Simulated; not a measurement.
# C6Sc2Al6, a composed functional: a self-consistent calculation at fixed positions

Program: an electronic-structure code (development build), plane waves with its own PAW datasets. The cell is a known structure type with other elements put in, at an estimated volume, with no exact symmetry. It was generated, and needn't be a real material.

## Input

Lengths are in Å, energies in eV and positions fractional. Keys for the starting density, mixing and convergence are left out.

```yaml
crystal:
  lattice:
    - [3.30121934, -0.00191601, -0.00285919]
    - [-1.65226913, 2.8563737, 0.00237277]
    - [-0.01429794, 0.00544552, 16.49848702]
  atoms:
    - { symbol: C, position: [0.320534, 0.655039, 0.24974] }
    - { symbol: C, position: [0.646494, 0.342739, 0.74816] }
    - { symbol: C, position: [0.311782, 0.652089, 0.58881] }
    - { symbol: C, position: [0.653689, 0.331594, 0.08856] }
    - { symbol: C, position: [0.358926, 0.68733, 0.915152] }
    - { symbol: C, position: [0.661173, 0.365667, 0.415493] }
    - { symbol: Sc, position: [0.041959, 0.021655, 0.99665] }
    - { symbol: Sc, position: [0.989429, 0.963298, 0.495998] }
    - { symbol: Al, position: [0.372237, 0.696685, 0.130641] }
    - { symbol: Al, position: [0.65268, 0.34989, 0.632528] }
    - { symbol: Al, position: [0.297259, 0.638339, 0.375888] }
    - { symbol: Al, position: [0.654467, 0.354555, 0.876486] }
    - { symbol: Al, position: [0.329926, 0.651065, 0.753544] }
    - { symbol: Al, position: [0.667816, 0.336683, 0.247348] }
kpoints:
  mp_grid: { grid: [6, 6, 2], shift: [0.0, 0.0, 0.0] }
magnetization:
  spin_polarized: false
scf:
  occupations: { method: fermi_dirac }
  lower_state_search: "off"
hamiltonian:
  pseudopotentials: { kind: paw }
  xc: { exchange: { slater: 0.7, pbe: 0.3 }, correlation: pbe }
basis:
  ecutwfc: 420
```

## Result

- Free energy: -8696.9034 eV per cell, -621.2074 eV per atom (its zero depends on the PAW datasets)
- Energy extrapolated to zero smearing: -8696.8865 eV per cell
- Valence electrons: 64
- k-points at the start of the run: 40
- Spin: not polarised

Electrons near each atom are the smooth valence density's integral over a sphere (radii in Å: C 1.06, Sc 1.40, Al 1.40). The spheres may overlap, only waves up to 11 Å⁻¹ are summed, and the values aren't ionic charges.

| Atom | Electrons |
|---|---|
| C 1 | 4.17 |
| C 2 | 4.19 |
| C 3 | 3.83 |
| C 4 | 3.87 |
| C 5 | 3.94 |
| C 6 | 3.95 |
| Sc 7 | 9.97 |
| Sc 8 | 9.99 |
| Al 9 | 3.12 |
| Al 10 | 3.12 |
| Al 11 | 3.06 |
| Al 12 | 3.07 |
| Al 13 | 3.21 |
| Al 14 | 3.19 |

Long-wave Fourier components of the smooth valence density, as its integral over the cell times exp(-iG·r), in electrons:

| h k l | d, Å | Re | Im |
|---|---|---|---|
| 0 0 1 | 16.498 | 0.10 | -0.02 |
| 0 0 2 | 8.249 | 14.3 | 0.64 |
| 0 0 3 | 5.500 | -0.05 | -0.14 |
| 0 0 4 | 4.125 | 12.7 | 2.44 |
| 0 0 5 | 3.300 | -0.03 | -0.21 |
| 1 -1 0 | 2.860 | 4.99 | -2.39 |
| 1 0 0 | 2.857 | 3.20 | -1.52 |
| 0 1 0 | 2.855 | 2.92 | 0.86 |
| 1 -1 -1 | 2.818 | -0.47 | 0.32 |
| 1 -1 1 | 2.817 | 0.21 | 0.71 |
| 1 0 -1 | 2.815 | -0.68 | -1.35 |
| 1 0 1 | 2.814 | -1.15 | -2.14 |
| 0 1 1 | 2.814 | 1.23 | -2.00 |
| 0 1 -1 | 2.813 | 0.68 | -2.25 |

This state isn't known to be the ground state.
